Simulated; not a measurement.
# CuTe, a composed functional: a self-consistent calculation at fixed positions

Program: an electronic-structure code (development build), plane waves with its own PAW datasets. The cell is a known structure type with other elements put in, at an estimated volume. It was generated, and needn't be a real material.

## Input

Lengths are in Å, energies in eV and positions fractional. Keys for the starting density, mixing and convergence are left out.

```yaml
crystal:
  lattice:
    - [3.59777, 0.0, 0.0]
    - [0.0, 3.59777, 0.0]
    - [0.0, 0.0, 3.64044]
  atoms:
    - { symbol: Cu, position: [0.0, 0.0, 0.0], spin: 1.0 }
    - { symbol: Te, position: [0.5, 0.5, 0.5] }
kpoints:
  mp_grid: { grid: [3, 3, 3], shift: [0, 0, 0] }
magnetization:
  spin_polarized: true
scf:
  occupations: { method: fermi_dirac }
hamiltonian:
  pseudopotentials: { kind: paw }
  xc:
    exchange: pbe
    correlation: pbe
    exx: { coeff: 0.41, omega: 0.198 }
basis:
  ecutwfc: 420
```

## Result

The hybrid ran on the mesh above. Its free energy and density were then corrected to a 5×5×5 mesh, by adding the change that a PBE run showed between the two meshes.

- Free energy: -13610.3350 eV per cell, -6805.1675 eV per atom (its zero depends on the PAW datasets)
- Valence electrons: 35
- Spin: collinear
- Total spin moment of the cell: about -0.8 μB

Electrons near each atom are the smooth valence density's integral over a sphere (radii in Å: Cu 1.40, Te 1.40). The spheres may overlap, only waves up to 11 Å⁻¹ are summed, and the values aren't ionic charges. The spin moments are the program's own, from other spheres that don't overlap.

| Atom | Electrons | Spin moment, μB |
|---|---|---|
| Cu 1 | 17.98 | -0.02 |
| Te 2 | 14.05 | -0.62 |

Long-wave Fourier components of the smooth valence density, as its integral over the cell times exp(-iG·r), in electrons:

| h k l | d, Å | Re | Im |
|---|---|---|---|
| 0 0 1 | 3.640 | 4.86 | 0.00 |
| 0 1 0 | 3.598 | 4.88 | 0.00 |
| 1 0 0 | 3.598 | 4.91 | 0.00 |
| 0 1 1 | 2.559 | 21.6 | 0.00 |
| 0 1 -1 | 2.559 | 21.6 | 0.00 |
| 1 0 1 | 2.559 | 21.5 | 0.00 |
| 1 0 -1 | 2.559 | 21.5 | 0.00 |
| 1 1 0 | 2.544 | 21.4 | 0.00 |
| 1 -1 0 | 2.544 | 21.4 | 0.00 |
| 1 1 1 | 2.085 | 5.64 | 0.00 |
| 1 1 -1 | 2.085 | 5.64 | 0.00 |
| 1 -1 1 | 2.085 | 5.64 | 0.00 |
| 1 -1 -1 | 2.085 | 5.64 | 0.00 |
| 0 0 2 | 1.820 | 16.0 | 0.00 |

This state isn't known to be the ground state.
